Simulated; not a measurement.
# Cr2O6B2NSnCa3, PBEsol: a self-consistent calculation at fixed positions

Program: an electronic-structure code (development build), plane waves with its own PAW datasets. The cell is a stack of two films. It was generated, and needn't be a real material.

## Input

Lengths are in Å, energies in eV and positions fractional. Keys for the starting density, mixing and convergence are left out.

```yaml
crystal:
  lattice:
    - [5.078457, 0.044198, -0.054539]
    - [-0.048169, -5.204712, 0.05688]
    - [-0.099073, -0.094805, 8.753023]
  atoms:
    - { symbol: Cr, position: [0.204365, 0.713809, 0.143444], spin: 3.0 }
    - { symbol: Cr, position: [0.702762, 0.211234, 0.133395], spin: -3.0 }
    - { symbol: O, position: [0.557015, 0.895017, 0.22136] }
    - { symbol: O, position: [0.060184, 0.049058, 0.057324] }
    - { symbol: O, position: [0.010989, 0.783819, 0.351178] }
    - { symbol: O, position: [0.856449, 0.528314, 0.062517] }
    - { symbol: O, position: [0.348483, 0.403263, 0.227141] }
    - { symbol: O, position: [0.907137, 0.294165, 0.335963] }
    - { symbol: B, position: [0.691481, 0.785448, 0.345001] }
    - { symbol: B, position: [0.206996, 0.281609, 0.33685] }
    - { symbol: "N", position: [0.458781, 0.887336, 0.568936] }
    - { symbol: Sn, position: [0.962195, 0.364397, 0.841216] }
    - { symbol: Ca, position: [0.959823, 0.366677, 0.557595] }
    - { symbol: Ca, position: [0.955564, 0.871823, 0.853871] }
    - { symbol: Ca, position: [0.441098, 0.369486, 0.846917] }
kpoints:
  mp_grid: { grid: [4, 4, 2], shift: [0.0, 0.0, 0.0] }
magnetization:
  spin_polarized: true
scf:
  occupations: { method: cold, width: 0.0589 }
hamiltonian:
  pseudopotentials: { kind: paw }
  xc: pbesol
basis:
  ecutwfc: 420
```

## Result

- Free energy: -22069.6580 eV per cell, -1471.3105 eV per atom (its zero depends on the PAW datasets)
- Energy extrapolated to zero smearing: -22069.6572 eV per cell
- Valence electrons: 119
- k-points at the start of the run: 20
- Spin: collinear
- Total spin moment of the cell: about -0.5 μB

Electrons near each atom are the smooth valence density's integral over a sphere (radii in Å: Cr 1.40, O 0.95, B 1.15, N 1.02, Sn 1.40, Ca 1.40). The spheres may overlap, only waves up to 11 Å⁻¹ are summed, and the values aren't ionic charges. The spin moments are the program's own, from other spheres that don't overlap.

| Atom | Electrons | Spin moment, μB |
|---|---|---|
| Cr 1 | 13.54 | 2.50 |
| Cr 2 | 13.64 | -2.48 |
| O 3 | 5.84 | -0.01 |
| O 4 | 5.63 | 0.02 |
| O 5 | 5.56 | -0.02 |
| O 6 | 5.63 | -0.03 |
| O 7 | 5.86 | 0.02 |
| O 8 | 5.75 | 0.02 |
| B 9 | 3.35 | 0.02 |
| B 10 | 3.80 | 0.04 |
| N 11 | 4.19 | -0.80 |
| Sn 12 | 12.89 | 0.00 |
| Ca 13 | 8.87 | 0.01 |
| Ca 14 | 8.92 | 0.01 |
| Ca 15 | 8.79 | -0.03 |

Long-wave Fourier components of the smooth valence density, as its integral over the cell times exp(-iG·r), in electrons:

| h k l | d, Å | Re | Im |
|---|---|---|---|
| 0 0 1 | 8.750 | 25.2 | -19.2 |
| 0 1 0 | 5.203 | -9.66 | -11.9 |
| 1 0 0 | 5.077 | 24.6 | 5.08 |
| 0 1 1 | 4.515 | 6.40 | -8.96 |
| 1 0 -1 | 4.433 | 5.66 | -5.09 |
| 0 1 -1 | 4.431 | -9.54 | 2.56 |
| 0 0 2 | 4.375 | -12.2 | -3.98 |
| 1 0 1 | 4.350 | 2.33 | 7.67 |
| 1 -1 0 | 3.666 | -21.7 | 4.52 |
| 1 1 0 | 3.602 | 9.06 | 1.63 |
| 1 -1 -1 | 3.419 | -1.22 | -21.2 |
| 0 1 2 | 3.385 | 6.97 | -4.45 |
| 1 0 -2 | 3.350 | 9.42 | -9.07 |
| 1 -1 1 | 3.345 | 1.66 | 3.51 |

This state isn't known to be the ground state.
